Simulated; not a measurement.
# SH, r2SCAN: a self-consistent calculation at fixed positions

Program: an electronic-structure code (development build), plane waves with its own PAW datasets. The system is an isolated atom, molecule or cluster in a periodic box.

## Input

Lengths are in Å, energies in eV and positions fractional. Keys for the starting density, mixing and convergence are left out.

```yaml
crystal:
  lattice:
    - [10.473258, 0.0, 0.0]
    - [0.0, 9.535163, 0.0]
    - [0.0, 0.0, 8.875466]
  atoms:
    - { symbol: S, position: [0.552483672, 0.541706016, 0.493145065], spin: 1.0 }
    - { symbol: H, position: [0.447516328, 0.458293984, 0.506854935] }
kpoints:
  mp_grid: { grid: [1, 1, 1], shift: [0.0, 0.0, 0.0] }
magnetization:
  spin_polarized: true
scf:
  occupations: { method: fermi_dirac, width: 0.02 }
hamiltonian:
  pseudopotentials: { kind: paw }
  xc: r2scan
basis:
  ecutwfc: 500
```

## Result

- Free energy: -920.3123 eV per cell, -460.1562 eV per atom (its zero depends on the PAW datasets)
- Energy extrapolated to zero smearing: -920.3123 eV per cell
- Valence electrons: 7
- k-points at the start of the run: 1
- Spin: collinear
- Total spin moment of the cell: about 1.0 μB

Electrons near each atom are the smooth valence density's integral over a sphere (radii in Å: S 1.32, H 0.66). The spheres may overlap, only waves up to 11 Å⁻¹ are summed, and the values aren't ionic charges. The spin moments are the program's own, from other spheres that don't overlap.

| Atom | Electrons | Spin moment, μB |
|---|---|---|
| S 1 | 5.15 | 0.14 |
| H 2 | 0.74 | -0.01 |

Long-wave Fourier components of the smooth valence density, as its integral over the cell times exp(-iG·r), in electrons:

| h k l | d, Å | Re | Im |
|---|---|---|---|
| 1 0 0 | 10.473 | -6.18 | 1.56 |
| 0 1 0 | 9.535 | -6.19 | 1.22 |
| 0 0 1 | 8.876 | -6.39 | -0.20 |
| 1 1 0 | 7.051 | 5.05 | -2.47 |
| 1 -1 0 | 7.051 | 5.89 | -0.29 |
| 1 0 1 | 6.771 | 5.71 | -1.22 |
| 1 0 -1 | 6.771 | 5.60 | -1.59 |
| 0 1 1 | 6.497 | 5.77 | -0.93 |
| 0 1 -1 | 6.497 | 5.56 | -1.26 |
| 1 1 1 | 5.521 | -4.77 | 2.08 |
| 1 1 -1 | 5.521 | -4.48 | 2.35 |
| 1 -1 1 | 5.521 | -5.34 | 0.09 |
| 1 -1 -1 | 5.521 | -5.44 | 0.43 |
| 2 0 0 | 5.237 | 4.22 | -2.31 |

This state isn't known to be the ground state.
